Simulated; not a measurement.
# LaFeGe3, PBE0: a self-consistent calculation at fixed positions

Program: an electronic-structure code (development build), plane waves with its own PAW datasets. The cell is strained, with displaced atoms. It was generated, and needn't be a real material.

## Input

Lengths are in Å, energies in eV and positions fractional. Keys for the starting density, mixing and convergence are left out.

```yaml
crystal:
  lattice:
    - [0.024457, 4.342165, 0.044939]
    - [4.288117, 0.024457, -0.010261]
    - [2.168007, 2.131988, -4.951413]
  atoms:
    - { symbol: La, position: [0.015076, 0.989115, 0.986649] }
    - { symbol: Fe, position: [0.655224, 0.656354, 0.673897] }
    - { symbol: Ge, position: [0.442468, 0.475978, 0.126867] }
    - { symbol: Ge, position: [0.754012, 0.22768, 0.504497] }
    - { symbol: Ge, position: [0.240475, 0.760508, 0.47978] }
kpoints:
  mp_grid: { grid: [3, 3, 2], shift: [0, 0, 0] }
magnetization:
  spin_polarized: false
scf:
  occupations: { method: methfessel_paxton, width: 0.2424 }
hamiltonian:
  pseudopotentials: { kind: paw }
  xc: pbe0
basis:
  ecutwfc: 420
```

## Result

The hybrid ran on the mesh above. Its free energy and density were then corrected to a 5×5×4 mesh, by adding the change that a PBE run showed between the two meshes.

- Free energy: -23621.1886 eV per cell, -4724.2377 eV per atom (its zero depends on the PAW datasets)
- Valence electrons: 69
- k-points at the start of the run: 10
- Spin: not polarised

Electrons near each atom are the smooth valence density's integral over a sphere (radii in Å: La 1.40, Fe 1.40, Ge 1.40). The spheres may overlap, only waves up to 11 Å⁻¹ are summed, and the values aren't ionic charges.

| Atom | Electrons |
|---|---|
| La 1 | 8.23 |
| Fe 2 | 16.28 |
| Ge 3 | 13.10 |
| Ge 4 | 13.09 |
| Ge 5 | 13.05 |

Long-wave Fourier components of the smooth valence density, as its integral over the cell times exp(-iG·r), in electrons:

| h k l | d, Å | Re | Im |
|---|---|---|---|
| 0 0 1 | 4.968 | -14.6 | 3.42 |
| 1 0 0 | 4.009 | -11.0 | 6.53 |
| 1 0 1 | 3.948 | -13.1 | -7.22 |
| 0 1 1 | 3.944 | -9.99 | -4.07 |
| 0 1 0 | 3.930 | -10.2 | 9.84 |
| 1 1 1 | 3.068 | 5.65 | -3.50 |
| 1 -1 0 | 3.033 | 5.80 | 1.85 |
| 1 0 -1 | 2.660 | 10.7 | -7.57 |
| 0 1 2 | 2.627 | 11.4 | 9.13 |
| 1 1 0 | 2.624 | 24.5 | -4.52 |
| 0 1 -1 | 2.615 | 5.08 | -6.10 |
| 1 -1 -1 | 2.610 | 20.5 | -3.82 |
| 1 0 2 | 2.607 | 14.0 | 8.81 |
| 1 1 2 | 2.598 | 18.8 | 4.12 |

This state isn't known to be the ground state.
